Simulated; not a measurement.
# Zn2S2, r2SCAN: a self-consistent calculation at fixed positions

Program: an electronic-structure code (development build), plane waves with its own PAW datasets. The cell matches entry 1011195 of the Crystallography Open Database, at 1.030 times its volume per atom.

## Input

Lengths are in Å, energies in eV and positions fractional. Keys for the starting density, mixing and convergence are left out.

```yaml
crystal:
  lattice:
    - [3.838292, 0.0, 0.0]
    - [-1.919146, 3.324062, 0.0]
    - [0.0, 0.0, 6.292779]
  atoms:
    - { symbol: Zn, position: [0.3333, 0.6667, 0.0] }
    - { symbol: Zn, position: [0.6666, 0.3333, 0.5] }
    - { symbol: S, position: [0.3333, 0.6667, 0.375] }
    - { symbol: S, position: [0.6666, 0.3333, 0.875] }
kpoints:
  mp_grid: { grid: [5, 5, 3], shift: [0.0, 0.0, 0.0] }
magnetization:
  spin_polarized: false
scf:
  occupations: { method: fermi_dirac }
  lower_state_search: "off"
hamiltonian:
  pseudopotentials: { kind: paw }
  xc: r2scan
basis:
  ecutwfc: 500
```

## Result

- Free energy: -8466.8675 eV per cell, -2116.7169 eV per atom (its zero depends on the PAW datasets)
- Energy extrapolated to zero smearing: -8466.8675 eV per cell
- Valence electrons: 36
- k-points at the start of the run: 18
- Spin: not polarised

Electrons near each atom are the smooth valence density's integral over a sphere (radii in Å: Zn 1.40, S 1.32). The spheres may overlap, only waves up to 11 Å⁻¹ are summed, and the values aren't ionic charges.

| Atom | Electrons |
|---|---|
| Zn 1 | 11.40 |
| Zn 2 | 11.40 |
| S 3 | 5.46 |
| S 4 | 5.46 |

Long-wave Fourier components of the smooth valence density, as its integral over the cell times exp(-iG·r), in electrons:

| h k l | d, Å | Re | Im |
|---|---|---|---|
| 0 1 0 | 3.324 | -12.0 | 0.00 |
| 1 0 0 | 3.324 | -12.0 | 0.00 |
| 1 -1 0 | 3.324 | -12.0 | 0.00 |
| 0 0 2 | 3.146 | 17.2 | 5.76 |
| 0 1 1 | 2.939 | 3.13 | 11.3 |
| 0 1 -1 | 2.939 | -3.13 | 11.3 |
| 1 0 1 | 2.939 | -3.13 | -11.3 |
| 1 0 -1 | 2.939 | 3.14 | -11.3 |
| 1 -1 1 | 2.939 | 3.13 | 11.3 |
| 1 -1 -1 | 2.939 | -3.14 | 11.3 |
| 0 1 2 | 2.285 | -7.13 | -1.35 |
| 0 1 -2 | 2.285 | -7.13 | 1.35 |
| 1 0 2 | 2.285 | -7.13 | -1.35 |
| 1 0 -2 | 2.285 | -7.13 | 1.35 |

This state isn't known to be the ground state.
